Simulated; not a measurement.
# S6WTa2, HSE06: a self-consistent calculation at fixed positions

Program: an electronic-structure code (development build), plane waves with its own PAW datasets. The cell is a known structure type with other elements put in, at an estimated volume. It was generated, and needn't be a real material.

## Input

Lengths are in Å, energies in eV and positions fractional. Keys for the starting density, mixing and convergence are left out.

```yaml
crystal:
  lattice:
    - [0.0, 3.268455, 0.0]
    - [5.887116, -1.634228, 0.0]
    - [-1.570916, 1.634228, -8.976415]
  atoms:
    - { symbol: S, position: [0.01129, 0.78154, 0.75896] }
    - { symbol: S, position: [0.98871, 0.21846, 0.24104] }
    - { symbol: W, position: [0.0, 0.0, 0.0] }
    - { symbol: S, position: [0.78096, 0.68914, 0.12722] }
    - { symbol: S, position: [0.21904, 0.31086, 0.87278] }
    - { symbol: Ta, position: [0.31514, 0.92395, 0.29367] }
    - { symbol: Ta, position: [0.68486, 0.07605, 0.70633] }
    - { symbol: S, position: [0.34127, 0.22245, 0.53991] }
    - { symbol: S, position: [0.65873, 0.77755, 0.46009] }
kpoints:
  mp_grid: { grid: [4, 2, 1], shift: [0, 0, 0] }
magnetization:
  spin_polarized: false
scf:
  occupations: { method: gaussian, width: 0.1027 }
hamiltonian:
  pseudopotentials: { kind: paw }
  xc: hse06
basis:
  ecutwfc: 420
```

## Result

The hybrid ran on the mesh above. Its free energy and density were then corrected to a 6×3×2 mesh, by adding the change that a PBE run showed between the two meshes.

- Free energy: -35673.2503 eV per cell, -3963.6945 eV per atom (its zero depends on the PAW datasets)
- Valence electrons: 76
- k-points at the start of the run: 6
- Spin: not polarised

Electrons near each atom are the smooth valence density's integral over a sphere (radii in Å: S 1.32, W 1.40, Ta 1.40). The spheres may overlap, only waves up to 11 Å⁻¹ are summed, and the values aren't ionic charges.

| Atom | Electrons |
|---|---|
| S 1 | 5.54 |
| S 2 | 5.54 |
| W 3 | 12.47 |
| S 4 | 5.56 |
| S 5 | 5.56 |
| Ta 6 | 11.27 |
| Ta 7 | 11.27 |
| S 8 | 5.46 |
| S 9 | 5.46 |

Long-wave Fourier components of the smooth valence density, as its integral over the cell times exp(-iG·r), in electrons:

| h k l | d, Å | Re | Im |
|---|---|---|---|
| 0 0 1 | 8.976 | 4.02 | 0.00 |
| 0 1 0 | 5.799 | 30.0 | 0.00 |
| 0 1 -1 | 5.306 | -5.84 | 0.00 |
| 0 1 1 | 4.528 | 9.96 | 0.00 |
| 0 0 2 | 4.488 | -6.65 | 0.00 |
| 0 1 -2 | 3.889 | -2.11 | 0.00 |
| 0 1 2 | 3.286 | -4.48 | 0.00 |
| 1 0 0 | 3.124 | 5.75 | 0.00 |
| 1 -1 1 | 3.124 | 5.74 | 0.00 |
| 1 0 1 | 3.074 | 6.37 | 0.00 |
| 1 -1 0 | 3.074 | 6.38 | 0.00 |
| 0 0 3 | 2.992 | 7.97 | 0.00 |
| 0 2 -1 | 2.910 | 0.83 | 0.00 |
| 0 2 0 | 2.900 | 1.59 | 0.00 |

This state isn't known to be the ground state.
